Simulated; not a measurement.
# Ag2Al2Se4, PBE: a self-consistent calculation at fixed positions

Program: an electronic-structure code (development build), plane waves with its own PAW datasets. The cell is a known structure type with other elements put in, then strained and with its atoms displaced. It was generated, and needn't be a real material.

## Input

Lengths are in Å, energies in eV and positions fractional. Keys for the starting density, mixing and convergence are left out.

```yaml
crystal:
  lattice:
    - [0.03322, 5.893203, -0.005834]
    - [5.887043, 0.03322, 0.039121]
    - [2.924892, 2.968467, -5.112746]
  atoms:
    - { symbol: Ag, position: [0.962047, 0.982295, 0.02892] }
    - { symbol: Ag, position: [0.755716, 0.261296, 0.483753] }
    - { symbol: Al, position: [0.497952, 0.540133, 0.990307] }
    - { symbol: Al, position: [0.252094, 0.744538, 0.514445] }
    - { symbol: Se, position: [0.362164, 0.397818, 0.7678] }
    - { symbol: Se, position: [0.563228, 0.146622, 0.254556] }
    - { symbol: Se, position: [0.854102, 0.836594, 0.772132] }
    - { symbol: Se, position: [0.158431, 0.646655, 0.24982] }
kpoints:
  mp_grid: { grid: [4, 4, 4], shift: [0.0, 0.0, 0.5] }
magnetization:
  spin_polarized: false
scf:
  occupations: { method: fermi_dirac }
  lower_state_search: "off"
hamiltonian:
  pseudopotentials: { kind: paw }
  xc: pbe
basis:
  ecutwfc: 420
```

## Result

- Free energy: -38136.4070 eV per cell, -4767.0509 eV per atom (its zero depends on the PAW datasets)
- Energy extrapolated to zero smearing: -38136.4070 eV per cell
- Valence electrons: 108
- k-points at the start of the run: 32
- Spin: not polarised

Electrons near each atom are the smooth valence density's integral over a sphere (radii in Å: Ag 1.40, Al 1.40, Se 1.40). The spheres may overlap, only waves up to 11 Å⁻¹ are summed, and the values aren't ionic charges.

| Atom | Electrons |
|---|---|
| Ag 1 | 18.16 |
| Ag 2 | 18.12 |
| Al 3 | 2.68 |
| Al 4 | 2.40 |
| Se 5 | 15.25 |
| Se 6 | 15.30 |
| Se 7 | 15.38 |
| Se 8 | 15.36 |

Long-wave Fourier components of the smooth valence density, as the integral over the cell of the density times exp(-iG·r), in electrons:

| h k l | d, Å | Re | Im |
|---|---|---|---|
| 0 1 0 | 5.136 | 9.49 | -8.91 |
| 0 0 1 | 5.129 | 2.91 | -4.60 |
| 1 0 1 | 5.114 | 9.77 | -9.02 |
| 1 0 0 | 5.105 | 8.99 | 12.7 |
| 0 1 1 | 5.076 | 10.1 | 10.9 |
| 1 1 1 | 4.188 | -0.78 | 0.22 |
| 1 -1 0 | 4.141 | 1.24 | -2.28 |
| 1 1 0 | 3.257 | 24.6 | 47.1 |
| 1 -1 1 | 3.240 | 24.6 | 45.2 |
| 1 1 2 | 3.231 | 24.0 | -43.4 |
| 1 -1 -1 | 3.205 | 36.2 | -39.8 |
| 0 1 -1 | 2.974 | 16.2 | 19.7 |
| 1 0 2 | 2.960 | 13.6 | 14.7 |
| 1 0 -1 | 2.955 | 14.9 | -10.3 |

This state isn't known to be the ground state.
